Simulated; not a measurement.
# Mo2Os2B2, a composed functional: a self-consistent calculation at fixed positions

Program: an electronic-structure code (development build), plane waves with its own PAW datasets. The cell is a known structure type with other elements put in, then strained and with its atoms displaced. It was generated, and needn't be a real material.

## Input

Lengths are in Å, energies in eV and positions fractional. Keys for the starting density, mixing and convergence are left out.

```yaml
crystal:
  lattice:
    - [3.277104, -0.008539, 0.015227]
    - [1.657142, -7.089521, 0.013767]
    - [-0.014706, 0.00273, -3.054342]
  atoms:
    - { symbol: Mo, position: [0.083679, 0.823563, 0.763864] }
    - { symbol: Mo, position: [0.916542, 0.172229, 0.230065] }
    - { symbol: Os, position: [0.321803, 0.389437, 0.746261] }
    - { symbol: Os, position: [0.704073, 0.610301, 0.257693] }
    - { symbol: B, position: [0.469127, 0.072821, 0.755013] }
    - { symbol: B, position: [0.532647, 0.930905, 0.253709] }
kpoints:
  mp_grid: { grid: [3, 2, 4], shift: [0, 0, 0] }
magnetization:
  spin_polarized: false
scf:
  occupations: { method: gaussian, width: 0.0261 }
hamiltonian:
  pseudopotentials: { kind: paw }
  xc: { exchange: pbesol, correlation: pbesol, exx: { coeff: 0.106 } }
basis:
  ecutwfc: 420
```

## Result

The hybrid ran on the mesh above. Its free energy and density were then corrected to a 6×3×6 mesh, by adding the change that a PBEsol run showed between the two meshes.

- Free energy: -32649.3565 eV per cell, -5441.5594 eV per atom (its zero depends on the PAW datasets)
- Valence electrons: 66
- k-points at the start of the run: 14
- Spin: not polarised

Electrons near each atom are the smooth valence density's integral over a sphere (radii in Å: Mo 1.40, Os 1.40, B 1.15). The spheres may overlap, only waves up to 11 Å⁻¹ are summed, and the values aren't ionic charges.

| Atom | Electrons |
|---|---|
| Mo 1 | 13.01 |
| Mo 2 | 13.03 |
| Os 3 | 15.04 |
| Os 4 | 15.05 |
| B 5 | 3.36 |
| B 6 | 3.33 |

Long-wave Fourier components of the smooth valence density, as its integral over the cell times exp(-iG·r), in electrons:

| h k l | d, Å | Re | Im |
|---|---|---|---|
| 0 1 0 | 7.085 | -5.97 | 0.08 |
| 0 2 0 | 3.543 | -4.48 | -0.32 |
| 1 1 0 | 3.196 | 4.75 | 0.73 |
| 1 0 0 | 3.189 | 4.27 | 0.58 |
| 0 0 1 | 3.054 | 1.03 | 0.04 |
| 0 1 -1 | 2.807 | 1.89 | -0.24 |
| 0 1 1 | 2.803 | 0.47 | -0.57 |
| 1 2 0 | 2.699 | 10.6 | -1.08 |
| 1 -1 0 | 2.686 | 11.5 | -1.16 |
| 0 3 0 | 2.362 | -4.19 | -0.46 |
| 0 2 -1 | 2.315 | 19.7 | 0.24 |
| 0 2 1 | 2.311 | -21.1 | -0.37 |
| 1 1 -1 | 2.219 | 18.4 | -0.83 |
| 1 0 -1 | 2.216 | -15.6 | 0.84 |

This state isn't known to be the ground state.
